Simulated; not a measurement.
# Li2OsBr6, PBE: a self-consistent calculation at fixed positions

Program: an electronic-structure code (development build), plane waves with its own PAW datasets. The cell is a slab in vacuum. It was generated, and needn't be a real material.

## Input

Lengths are in Å, energies in eV and positions fractional. Keys for the starting density, mixing and convergence are left out.

```yaml
crystal:
  lattice:
    - [6.630203, 0.0, 0.0]
    - [-3.423003, -5.732858, 0.0]
    - [0.0, 0.0, 17.177386]
  atoms:
    - { symbol: Li, position: [0.459903, 0.479572, 0.230154] }
    - { symbol: Li, position: [0.830682, 0.173481, 0.070728] }
    - { symbol: Os, position: [0.204016, 0.866081, 0.160439] }
    - { symbol: Br, position: [0.31995, 0.140617, 0.078462] }
    - { symbol: Br, position: [0.49243, 0.012058, 0.226412] }
    - { symbol: Br, position: [0.987027, 0.506318, 0.231054] }
    - { symbol: Br, position: [0.854246, 0.653934, 0.080203] }
    - { symbol: Br, position: [0.003127, 0.985506, 0.236751] }
    - { symbol: Br, position: [0.296877, 0.663235, 0.083659] }
kpoints:
  mp_grid: { grid: [3, 3, 1], shift: [0.5, 0.0, 0.0] }
magnetization:
  spin_polarized: false
scf:
  occupations: { method: fermi_dirac }
  lower_state_search: "off"
hamiltonian:
  pseudopotentials: { kind: paw }
  xc: pbe
basis:
  ecutwfc: 420
```

## Result

- Free energy: -28491.7506 eV per cell, -3165.7501 eV per atom (its zero depends on the PAW datasets)
- Energy extrapolated to zero smearing: -28491.6033 eV per cell
- Valence electrons: 64
- k-points at the start of the run: 5
- Spin: not polarised

Electrons near each atom are the smooth valence density's integral over a sphere (radii in Å: Li 1.40, Os 1.40, Br 1.40). The spheres may overlap, only waves up to 11 Å⁻¹ are summed, and the values aren't ionic charges.

| Atom | Electrons |
|---|---|
| Li 1 | 2.15 |
| Li 2 | 2.14 |
| Os 3 | 16.27 |
| Br 4 | 6.56 |
| Br 5 | 6.87 |
| Br 6 | 6.23 |
| Br 7 | 6.24 |
| Br 8 | 6.31 |
| Br 9 | 6.46 |

Long-wave Fourier components of the smooth valence density, as its integral over the cell times exp(-iG·r), in electrons:

| h k l | d, Å | Re | Im |
|---|---|---|---|
| 0 0 1 | 17.177 | 31.6 | -47.6 |
| 0 0 2 | 8.589 | -15.6 | -36.5 |
| 1 -1 0 | 5.786 | -11.1 | -17.5 |
| 0 1 0 | 5.733 | 10.6 | 13.1 |
| 0 0 3 | 5.726 | -18.6 | -2.78 |
| 1 0 0 | 5.693 | 7.80 | -17.2 |
| 1 -1 1 | 5.484 | -18.1 | -0.52 |
| 1 -1 -1 | 5.484 | 8.01 | -19.2 |
| 0 1 1 | 5.438 | 13.6 | -1.90 |
| 0 1 -1 | 5.438 | -6.18 | 17.4 |
| 1 0 1 | 5.404 | -10.6 | -16.7 |
| 1 0 -1 | 5.404 | 15.5 | -3.25 |
| 1 -1 2 | 4.799 | -7.98 | 11.7 |
| 1 -1 -2 | 4.799 | 18.0 | -3.91 |

This state isn't known to be the ground state.
